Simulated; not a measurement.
# Cl6Y4F2, a composed functional: a self-consistent calculation at fixed positions

Program: an electronic-structure code (development build), plane waves with its own PAW datasets. The cell is a known structure type with other elements put in, at an estimated volume, with no exact symmetry. It was generated, and needn't be a real material.

## Input

Lengths are in Å, energies in eV and positions fractional. Keys for the starting density, mixing and convergence are left out.

```yaml
crystal:
  lattice:
    - [-0.04703324, 3.72593418, -0.10773912]
    - [7.75977792, -1.95595975, 0.15045047]
    - [-2.97143055, 2.14686337, -9.00328284]
  atoms:
    - { symbol: Cl, position: [0.756616, 0.655474, 0.118741] }
    - { symbol: Cl, position: [0.229735, 0.329584, 0.886895] }
    - { symbol: Cl, position: [0.945607, 0.62469, 0.726148] }
    - { symbol: Cl, position: [0.067499, 0.36468, 0.26504] }
    - { symbol: Cl, position: [0.653283, 0.820418, 0.490744] }
    - { symbol: Cl, position: [0.347953, 0.184452, 0.510752] }
    - { symbol: "Y", position: [0.141989, 0.97725, 0.702365] }
    - { symbol: "Y", position: [0.870808, 0.025086, 0.291854] }
    - { symbol: F, position: [0.576183, 0.985683, 0.83209] }
    - { symbol: F, position: [0.463441, 0.006558, 0.167062] }
    - { symbol: "Y", position: [0.389895, 0.76388, 0.942712] }
    - { symbol: "Y", position: [0.594577, 0.220178, 0.053236] }
kpoints:
  mp_grid: { grid: [5, 3, 2], shift: [0.5, 0.5, 0.5] }
magnetization:
  spin_polarized: false
scf:
  occupations: { method: fermi_dirac }
  lower_state_search: "off"
hamiltonian:
  pseudopotentials: { kind: paw }
  xc: { exchange: { pbe: 0.67, rpw86: 0.33 }, correlation: pbesol }
basis:
  ecutwfc: 420
```

## Result

- Free energy: -23645.3343 eV per cell, -1970.4445 eV per atom (its zero depends on the PAW datasets)
- Energy extrapolated to zero smearing: -23645.2010 eV per cell
- Valence electrons: 100
- k-points at the start of the run: 15
- Spin: not polarised

Electrons near each atom are the smooth valence density's integral over a sphere (radii in Å: Cl 1.28, Y 1.40, F 0.96). The spheres may overlap, only waves up to 11 Å⁻¹ are summed, and the values aren't ionic charges.

| Atom | Electrons |
|---|---|
| Cl 1 | 6.28 |
| Cl 2 | 6.31 |
| Cl 3 | 6.27 |
| Cl 4 | 6.30 |
| Cl 5 | 6.30 |
| Cl 6 | 6.29 |
| Y 7 | 9.02 |
| Y 8 | 9.03 |
| F 9 | 6.81 |
| F 10 | 6.82 |
| Y 11 | 8.97 |
| Y 12 | 9.03 |

Long-wave Fourier components of the smooth valence density, as its integral over the cell times exp(-iG·r), in electrons:

| h k l | d, Å | Re | Im |
|---|---|---|---|
| 0 0 1 | 8.901 | 14.9 | 0.00 |
| 0 1 0 | 7.318 | 24.6 | -0.35 |
| 0 1 -1 | 6.845 | 6.04 | -0.10 |
| 0 1 1 | 4.924 | -13.0 | -0.41 |
| 0 1 -2 | 4.506 | -6.84 | -0.14 |
| 0 0 2 | 4.451 | -5.74 | -0.92 |
| 0 2 -1 | 3.851 | -4.44 | -0.88 |
| 0 2 0 | 3.659 | 1.28 | -1.12 |
| 1 -1 1 | 3.635 | -5.81 | 0.61 |
| 1 0 0 | 3.547 | -8.58 | 0.26 |
| 1 0 1 | 3.513 | -1.26 | 0.67 |
| 1 -1 0 | 3.449 | -4.21 | 1.57 |
| 0 2 -2 | 3.422 | -18.1 | 0.94 |
| 0 1 2 | 3.351 | -5.90 | -0.31 |

This state isn't known to be the ground state.
